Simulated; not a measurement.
# Si8S8Hf8, PBE: a self-consistent calculation at fixed positions

Program: an electronic-structure code (development build), plane waves with its own PAW datasets. The cell is disordered. It was generated, and needn't be a real material. It carries a charge of -2 e.

## Input

Lengths are in Å, energies in eV and positions fractional. Keys for the starting density, mixing and convergence are left out.

```yaml
crystal:
  lattice:
    - [8.109913, 0.384202, -0.43082]
    - [-0.276282, 7.438419, 0.665738]
    - [0.45146, -0.492718, 7.186446]
  atoms:
    - { symbol: Si, position: [0.07924, 0.387142, 0.296381] }
    - { symbol: Si, position: [0.947784, 0.87896, 0.660952] }
    - { symbol: Si, position: [0.524946, 0.063116, 0.630307] }
    - { symbol: Si, position: [0.923754, 0.182661, 0.789957] }
    - { symbol: Si, position: [0.245227, 0.625649, 0.226398] }
    - { symbol: Si, position: [0.568879, 0.36295, 0.78096] }
    - { symbol: Si, position: [0.726076, 0.723612, 0.79867] }
    - { symbol: Si, position: [0.438535, 0.791657, 0.380093] }
    - { symbol: S, position: [0.643946, 0.803723, 0.165217] }
    - { symbol: S, position: [0.332826, 0.101931, 0.378566] }
    - { symbol: S, position: [0.693775, 0.844409, 0.502078] }
    - { symbol: S, position: [0.16314, 0.863223, 0.41194] }
    - { symbol: S, position: [0.256204, 0.369677, 0.045748] }
    - { symbol: S, position: [0.97111, 0.671729, 0.307243] }
    - { symbol: S, position: [0.592806, 0.086168, 0.272524] }
    - { symbol: S, position: [0.428934, 0.777843, 0.697963] }
    - { symbol: Hf, position: [0.244378, 0.264429, 0.684423] }
    - { symbol: Hf, position: [0.312549, 0.008825, 0.022907] }
    - { symbol: Hf, position: [0.144903, 0.632658, 0.817723] }
    - { symbol: Hf, position: [0.906178, 0.100915, 0.386943] }
    - { symbol: Hf, position: [0.779643, 0.371595, 0.079247] }
    - { symbol: Hf, position: [0.840814, 0.465354, 0.571858] }
    - { symbol: Hf, position: [0.495844, 0.420649, 0.38097] }
    - { symbol: Hf, position: [0.935375, 0.903792, 0.028429] }
kpoints:
  mp_grid: { grid: [3, 3, 3], shift: [0.5, 0.5, 0.5] }
magnetization:
  spin_polarized: false
scf:
  occupations: { method: gaussian, width: 0.1131 }
  lower_state_search: "off"
hamiltonian:
  pseudopotentials: { kind: paw }
  xc: pbe
total_charge: -2
basis:
  ecutwfc: 420
```

## Result

- Free energy: -138039.5108 eV per cell, -5751.6463 eV per atom (its zero depends on the PAW datasets)
- Energy extrapolated to zero smearing: -138039.4616 eV per cell
- Valence electrons: 290
- k-points at the start of the run: 14
- Spin: not polarised

Electrons near each atom are the smooth valence density's integral over a sphere (radii in Å: Si 1.40, S 1.32, Hf 1.40). The spheres may overlap, only waves up to 11 Å⁻¹ are summed, and the values aren't ionic charges.

| Atom | Electrons |
|---|---|
| Si 1 | 3.76 |
| Si 2 | 3.85 |
| Si 3 | 3.59 |
| Si 4 | 3.48 |
| Si 5 | 3.95 |
| Si 6 | 3.28 |
| Si 7 | 3.51 |
| Si 8 | 4.15 |
| S 9 | 5.53 |
| S 10 | 5.80 |
| S 11 | 5.82 |
| S 12 | 5.78 |
| S 13 | 5.55 |
| S 14 | 5.67 |
| S 15 | 5.69 |
| S 16 | 5.56 |
| Hf 17 | 24.07 |
| Hf 18 | 23.84 |
| Hf 19 | 23.96 |
| Hf 20 | 24.18 |
| Hf 21 | 23.85 |
| Hf 22 | 24.08 |
| Hf 23 | 23.98 |
| Hf 24 | 24.14 |

Long-wave Fourier components of the smooth valence density, as the integral over the cell of the density times exp(-iG·r), in electrons:

| h k l | d, Å | Re | Im |
|---|---|---|---|
| 1 0 0 | 8.130 | 32.5 | -1.08 |
| 0 1 0 | 7.472 | -4.76 | -26.8 |
| 0 0 1 | 7.216 | -2.91 | -7.95 |
| 1 1 0 | 5.516 | 16.3 | -2.22 |
| 1 -1 0 | 5.487 | 5.21 | -32.3 |
| 1 0 1 | 5.414 | 50.9 | -1.28 |
| 1 0 -1 | 5.380 | -23.3 | -31.1 |
| 0 1 1 | 5.239 | 17.5 | 2.87 |
| 0 1 -1 | 5.144 | 39.8 | 47.6 |
| 1 1 1 | 4.421 | -5.09 | -35.8 |
| 1 -1 -1 | 4.387 | -16.7 | -10.5 |
| 1 -1 1 | 4.348 | -20.2 | -33.7 |
| 1 1 -1 | 4.345 | 6.77 | 45.5 |
| 2 0 0 | 4.065 | -24.3 | 48.7 |

This state isn't known to be the ground state.
